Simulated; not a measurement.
# Cu2F4, a composed functional: a self-consistent calculation at fixed positions

Program: an electronic-structure code (development build), plane waves with its own PAW datasets. The cell is a slab in vacuum. It was generated, and needn't be a real material.

## Input

Lengths are in Å, energies in eV and positions fractional. Keys for the starting density, mixing and convergence are left out.

```yaml
crystal:
  lattice:
    - [4.713458, 0.0, 0.0]
    - [0.583224, 3.140063, 0.0]
    - [0.0, 0.0, 16.670155]
  atoms:
    - { symbol: Cu, position: [0.991114, 0.997652, 0.018196], spin: 1.0 }
    - { symbol: Cu, position: [0.504994, 0.487906, 0.169057], spin: 1.0 }
    - { symbol: F, position: [0.279693, 0.944678, 0.11086] }
    - { symbol: F, position: [0.190925, 0.539754, 0.24572] }
    - { symbol: F, position: [0.699107, 0.016465, 0.219892] }
    - { symbol: F, position: [0.812006, 0.463434, 0.083162] }
kpoints:
  mp_grid: { grid: [4, 6, 1], shift: [0.0, 0.5, 0.0] }
magnetization:
  spin_polarized: true
scf:
  occupations: { method: fermi_dirac }
hamiltonian:
  pseudopotentials: { kind: paw }
  xc: { exchange: r2scan, correlation: pbesol }
basis:
  ecutwfc: 500
```

## Result

- Free energy: -16511.4018 eV per cell, -2751.9003 eV per atom (its zero depends on the PAW datasets)
- Energy extrapolated to zero smearing: -16511.3451 eV per cell
- Valence electrons: 66
- k-points at the start of the run: 12
- Spin: collinear
- Total spin moment of the cell: about 2.0 μB

Electrons near each atom are the smooth valence density's integral over a sphere (radii in Å: Cu 1.40, F 0.96). The spheres may overlap, only waves up to 11 Å⁻¹ are summed, and the values aren't ionic charges. The spin moments are the program's own, from other spheres that don't overlap.

| Atom | Electrons | Spin moment, μB |
|---|---|---|
| Cu 1 | 18.25 | 0.16 |
| Cu 2 | 18.79 | 0.97 |
| F 3 | 6.73 | 0.10 |
| F 4 | 6.56 | 0.42 |
| F 5 | 6.67 | 0.26 |
| F 6 | 6.73 | 0.04 |

Long-wave Fourier components of the smooth valence density, as its integral over the cell times exp(-iG·r), in electrons:

| h k l | d, Å | Re | Im |
|---|---|---|---|
| 0 0 1 | 16.670 | 40.5 | -40.4 |
| 0 0 2 | 8.335 | -0.46 | -35.0 |
| 0 0 3 | 5.557 | -8.06 | -5.35 |
| 1 0 0 | 4.634 | 1.78 | 1.15 |
| 1 0 1 | 4.465 | 8.76 | 13.9 |
| 1 0 -1 | 4.465 | 9.87 | -9.03 |
| 0 0 4 | 4.168 | 9.17 | 4.35 |
| 1 0 2 | 4.050 | 25.9 | 12.2 |
| 1 0 -2 | 4.050 | 23.0 | -6.73 |
| 1 0 3 | 3.559 | 32.6 | -5.91 |
| 1 0 -3 | 3.559 | 29.6 | 7.28 |
| 0 0 5 | 3.334 | 16.2 | -5.97 |
| 0 1 0 | 3.140 | 0.32 | 0.49 |
| 1 0 4 | 3.099 | 19.8 | -20.0 |

This state isn't known to be the ground state.
